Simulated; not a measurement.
# Eu2K2S4, r2SCAN +U: a self-consistent calculation at fixed positions

Program: an electronic-structure code (development build), plane waves with its own PAW datasets. The cell is disordered. It was generated, and needn't be a real material.

## Input

Lengths are in Å, energies in eV and positions fractional. Keys for the starting density, mixing and convergence are left out.

```yaml
crystal:
  lattice:
    - [6.726031, 1.24478, 0.445535]
    - [0.670393, 6.352366, -0.008268]
    - [-1.045162, -0.404355, 5.442252]
  atoms:
    - { symbol: Eu, position: [0.454491, 0.6254, 0.269091], spin: 7.0 }
    - { symbol: Eu, position: [0.203272, 0.20434, 0.247283], spin: 7.0 }
    - { symbol: K, position: [0.874673, 0.451831, 0.729937] }
    - { symbol: K, position: [0.106727, 0.880127, 0.704148] }
    - { symbol: S, position: [0.679882, 0.860509, 0.017947] }
    - { symbol: S, position: [0.448866, 0.088309, 0.725194] }
    - { symbol: S, position: [0.439276, 0.463839, 0.750731] }
    - { symbol: S, position: [0.659281, 0.09043, 0.385957] }
kpoints:
  mp_grid: { grid: [3, 3, 4], shift: [0.5, 0.0, 0.0] }
magnetization:
  spin_polarized: true
scf:
  occupations: { method: fermi_dirac }
  lower_state_search: "off"
hamiltonian:
  pseudopotentials: { kind: paw }
  xc: r2scan
  hubbard:
    projectors: all-electron-ortho-atomic
    sites: [{ species: Eu, l: f, u_eff: 5.46 }]
basis:
  ecutwfc: 500
```

## Result

- Free energy: -24271.6657 eV per cell, -3033.9582 eV per atom (its zero depends on the PAW datasets)
- Energy extrapolated to zero smearing: -24271.6140 eV per cell
- Valence electrons: 76
- k-points at the start of the run: 19
- Spin: collinear
- Total spin moment of the cell: about 14.9 μB

Electrons near each atom are the smooth valence density's integral over a sphere (radii in Å: Eu 1.40, K 1.40, S 1.32). The spheres may overlap, only waves up to 11 Å⁻¹ are summed, and the values aren't ionic charges. The spin moments are the program's own, from other spheres that don't overlap.

| Atom | Electrons | Spin moment, μB |
|---|---|---|
| Eu 1 | 14.85 | 6.99 |
| Eu 2 | 14.87 | 7.07 |
| K 3 | 7.87 | 0.01 |
| K 4 | 7.89 | 0.02 |
| S 5 | 5.21 | -0.01 |
| S 6 | 5.29 | -0.05 |
| S 7 | 5.32 | -0.04 |
| S 8 | 5.21 | -0.04 |

Long-wave Fourier components of the smooth valence density, as the integral over the cell of the density times exp(-iG·r), in electrons:

| h k l | d, Å | Re | Im |
|---|---|---|---|
| 1 0 0 | 6.532 | -13.1 | -12.1 |
| 0 1 0 | 6.115 | -1.00 | -3.12 |
| 0 0 1 | 5.497 | -3.93 | -7.77 |
| 1 1 0 | 5.239 | -0.73 | -10.1 |
| 1 0 -1 | 4.461 | 10.7 | -9.58 |
| 0 1 -1 | 4.212 | 3.41 | 2.42 |
| 1 1 -1 | 4.090 | 1.74 | -3.63 |
| 1 0 1 | 3.990 | -10.3 | 13.2 |
| 0 1 1 | 3.975 | -3.60 | 3.17 |
| 1 -1 0 | 3.955 | 12.7 | 4.14 |
| 1 1 1 | 3.552 | -12.6 | 1.68 |
| 2 1 0 | 3.279 | -13.1 | -5.67 |
| 2 0 0 | 3.266 | 2.46 | -0.96 |
| 1 -1 -1 | 3.258 | -15.9 | 19.2 |

This state isn't known to be the ground state.
